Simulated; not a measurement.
# Sr2TiN2, ωPBEh: a self-consistent calculation at fixed positions

Program: an electronic-structure code (development build), plane waves with its own PAW datasets. The cell is a known structure type with other elements put in, at an estimated volume. It was generated, and needn't be a real material.

## Input

Lengths are in Å, energies in eV and positions fractional. Keys for the starting density, mixing and convergence are left out.

```yaml
crystal:
  lattice:
    - [0.0, 3.824082, 0.0]
    - [3.824082, 0.0, 0.0]
    - [1.912041, 1.912041, -6.412636]
  atoms:
    - { symbol: Sr, position: [0.3409, 0.3409, 0.3182] }
    - { symbol: Sr, position: [0.6591, 0.6591, 0.6818] }
    - { symbol: Ti, position: [0.0, 0.0, 0.0], spin: 1.0 }
    - { symbol: "N", position: [0.1449, 0.1449, 0.7102] }
    - { symbol: "N", position: [0.8551, 0.8551, 0.2898] }
kpoints:
  mp_grid: { grid: [3, 3, 2], shift: [0, 0, 0] }
magnetization:
  spin_polarized: true
scf:
  occupations: { method: fermi_dirac }
hamiltonian:
  pseudopotentials: { kind: paw }
  xc: wpbeh
basis:
  ecutwfc: 420
```

## Result

The hybrid ran on the mesh above. Its free energy and density were then corrected to a 5×5×3 mesh, by adding the change that a PBE run showed between the two meshes.

- Free energy: -10362.9394 eV per cell, -2072.5879 eV per atom (its zero depends on the PAW datasets)
- Valence electrons: 42
- k-points at the start of the run: 8
- Spin: collinear
- Total spin moment of the cell: about 0.1 μB

Electrons near each atom are the smooth valence density's integral over a sphere (radii in Å: Sr 1.40, Ti 1.40, N 1.02). The spheres may overlap, only waves up to 11 Å⁻¹ are summed, and the values aren't ionic charges. The spin moments are the program's own, from other spheres that don't overlap.

| Atom | Electrons | Spin moment, μB |
|---|---|---|
| Sr 1 | 8.15 | 0.01 |
| Sr 2 | 8.15 | 0.01 |
| Ti 3 | 11.42 | 0.03 |
| N 4 | 4.88 | 0.01 |
| N 5 | 4.88 | 0.01 |

Long-wave Fourier components of the smooth valence density, as its integral over the cell times exp(-iG·r), in electrons:

| h k l | d, Å | Re | Im |
|---|---|---|---|
| 0 0 1 | 6.413 | 1.36 | 0.00 |
| 0 1 0 | 3.665 | 7.08 | 0.00 |
| 0 1 1 | 3.665 | 7.08 | 0.00 |
| 1 0 0 | 3.665 | 7.08 | 0.00 |
| 1 0 1 | 3.665 | 7.08 | 0.00 |
| 0 0 2 | 3.206 | -5.87 | 0.00 |
| 0 1 2 | 2.850 | 9.32 | 0.00 |
| 0 1 -1 | 2.850 | 9.32 | 0.00 |
| 1 0 2 | 2.850 | 9.32 | 0.00 |
| 1 0 -1 | 2.850 | 9.32 | 0.00 |
| 1 1 1 | 2.704 | 21.2 | 0.00 |
| 1 -1 0 | 2.704 | 21.2 | 0.00 |
| 1 1 0 | 2.492 | 1.57 | 0.00 |
| 1 1 2 | 2.492 | 1.57 | 0.00 |

This state isn't known to be the ground state. A hybrid can settle in a wrong state on a partly filled d or f shell, so these values are doubtful.
